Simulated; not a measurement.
# Ga5As5, r2SCAN: a self-consistent calculation at fixed positions

Program: an electronic-structure code (development build), plane waves with its own PAW datasets. The cell is a slab in vacuum. It was generated, and needn't be a real material.

## Input

Lengths are in Å, energies in eV and positions fractional. Keys for the starting density, mixing and convergence are left out.

```yaml
crystal:
  lattice:
    - [3.930118, 0.0, 0.0]
    - [-1.965336, 3.452833, 0.0]
    - [0.0, 0.0, 32.102508]
  atoms:
    - { symbol: Ga, position: [0.875829, 0.110752, 0.037734] }
    - { symbol: Ga, position: [0.524436, 0.435636, 0.146218] }
    - { symbol: Ga, position: [0.172225, 0.739924, 0.24408] }
    - { symbol: Ga, position: [0.851332, 0.069399, 0.345957] }
    - { symbol: Ga, position: [0.477183, 0.38674, 0.448941] }
    - { symbol: As, position: [0.530309, 0.459365, 0.061797] }
    - { symbol: As, position: [0.196234, 0.762153, 0.165975] }
    - { symbol: As, position: [0.828316, 0.068608, 0.270312] }
    - { symbol: As, position: [0.502671, 0.392665, 0.370166] }
    - { symbol: As, position: [0.15418, 0.715805, 0.476763] }
kpoints:
  mp_grid: { grid: [5, 5, 1], shift: [0.0, 0.5, 0.0] }
magnetization:
  spin_polarized: false
scf:
  occupations: { method: fermi_dirac }
  lower_state_search: "off"
hamiltonian:
  pseudopotentials: { kind: paw }
  xc: r2scan
basis:
  ecutwfc: 500
```

## Result

- Free energy: -43276.1970 eV per cell, -4327.6197 eV per atom (its zero depends on the PAW datasets)
- Energy extrapolated to zero smearing: -43276.1107 eV per cell
- Valence electrons: 140
- k-points at the start of the run: 13
- Spin: not polarised

Electrons near each atom are the smooth valence density's integral over a sphere (radii in Å: Ga 1.40, As 1.40). The spheres may overlap, only waves up to 11 Å⁻¹ are summed, and the values aren't ionic charges.

| Atom | Electrons |
|---|---|
| Ga 1 | 12.04 |
| Ga 2 | 12.17 |
| Ga 3 | 12.13 |
| Ga 4 | 12.20 |
| Ga 5 | 12.08 |
| As 6 | 14.19 |
| As 7 | 14.31 |
| As 8 | 14.26 |
| As 9 | 14.25 |
| As 10 | 14.04 |

Long-wave Fourier components of the smooth valence density, as its integral over the cell times exp(-iG·r), in electrons:

| h k l | d, Å | Re | Im |
|---|---|---|---|
| 0 0 1 | 32.102 | -4.31 | -87.4 |
| 0 0 2 | 16.051 | 3.18 | -0.01 |
| 0 0 3 | 10.701 | -3.82 | -29.1 |
| 0 0 4 | 8.026 | 6.10 | -1.23 |
| 0 0 5 | 6.420 | -4.47 | -20.7 |
| 0 0 6 | 5.350 | 10.2 | -3.32 |
| 0 0 7 | 4.586 | -7.84 | -27.2 |
| 0 0 8 | 4.013 | 8.91 | -7.13 |
| 0 0 9 | 3.567 | -29.0 | -57.3 |
| 0 1 0 | 3.453 | -11.4 | -3.32 |
| 0 1 1 | 3.433 | 1.52 | -1.02 |
| 0 1 -1 | 3.433 | 1.03 | -3.01 |
| 1 -1 0 | 3.416 | 9.16 | -4.51 |
| 1 0 0 | 3.416 | -8.64 | -1.31 |

This state isn't known to be the ground state.
